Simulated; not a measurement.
# GeF6Rb2, HSE06: a self-consistent calculation at fixed positions

Program: an electronic-structure code (development build), plane waves with its own PAW datasets. The cell is a known structure type with other elements put in, at an estimated volume. It was generated, and needn't be a real material.

## Input

Lengths are in Å, energies in eV and positions fractional. Keys for the starting density, mixing and convergence are left out.

```yaml
crystal:
  lattice:
    - [3.022788, 5.235618, 0.0]
    - [-3.022788, 5.235618, 0.0]
    - [0.0, 0.0, 4.759405]
  atoms:
    - { symbol: Ge, position: [0.0, 0.0, 0.0] }
    - { symbol: F, position: [0.3151, 0.8425, 0.2231] }
    - { symbol: F, position: [0.8424, 0.3151, 0.2231] }
    - { symbol: F, position: [0.8425, 0.8424, 0.2231] }
    - { symbol: F, position: [0.1576, 0.1575, 0.7769] }
    - { symbol: F, position: [0.1575, 0.6849, 0.7769] }
    - { symbol: F, position: [0.6849, 0.1576, 0.7769] }
    - { symbol: Rb, position: [0.3333, 0.3334, 0.2971] }
    - { symbol: Rb, position: [0.6667, 0.6666, 0.7029] }
kpoints:
  mp_grid: { grid: [2, 2, 3], shift: [0, 0, 0] }
magnetization:
  spin_polarized: false
scf:
  occupations: { method: fermi_dirac }
hamiltonian:
  pseudopotentials: { kind: paw }
  xc: hse06
basis:
  ecutwfc: 420
```

## Result

The hybrid ran on the mesh above. Its free energy and density were then corrected to a 4×4×4 mesh, by adding the change that a PBE run showed between the two meshes.

- Free energy: -15691.4145 eV per cell, -1743.4905 eV per atom (its zero depends on the PAW datasets)
- Valence electrons: 74
- k-points at the start of the run: 6
- Spin: not polarised

Electrons near each atom are the smooth valence density's integral over a sphere (radii in Å: Ge 1.40, F 0.96, Rb 1.40). The spheres may overlap, only waves up to 11 Å⁻¹ are summed, and the values aren't ionic charges.

| Atom | Electrons |
|---|---|
| Ge 1 | 13.37 |
| F 2 | 6.70 |
| F 3 | 6.70 |
| F 4 | 6.70 |
| F 5 | 6.70 |
| F 6 | 6.70 |
| F 7 | 6.70 |
| Rb 8 | 7.48 |
| Rb 9 | 7.48 |

Long-wave Fourier components of the smooth valence density, as its integral over the cell times exp(-iG·r), in electrons:

| h k l | d, Å | Re | Im |
|---|---|---|---|
| 0 1 0 | 5.236 | 14.2 | 0.00 |
| 1 0 0 | 5.236 | 14.2 | 0.00 |
| 1 1 0 | 5.236 | 14.2 | 0.00 |
| 0 0 1 | 4.759 | 14.2 | 0.00 |
| 0 1 1 | 3.522 | 13.4 | 0.00 |
| 0 1 -1 | 3.522 | 12.4 | 0.00 |
| 1 0 1 | 3.522 | 13.4 | 0.00 |
| 1 0 -1 | 3.522 | 12.4 | 0.00 |
| 1 1 1 | 3.522 | 12.4 | 0.00 |
| 1 1 -1 | 3.522 | 13.4 | 0.00 |
| 1 2 0 | 3.023 | 7.04 | -0.01 |
| 1 -1 0 | 3.023 | 7.04 | -0.01 |
| 2 1 0 | 3.023 | 7.04 | 0.01 |
| 0 2 0 | 2.618 | -9.74 | 0.00 |

This state isn't known to be the ground state.
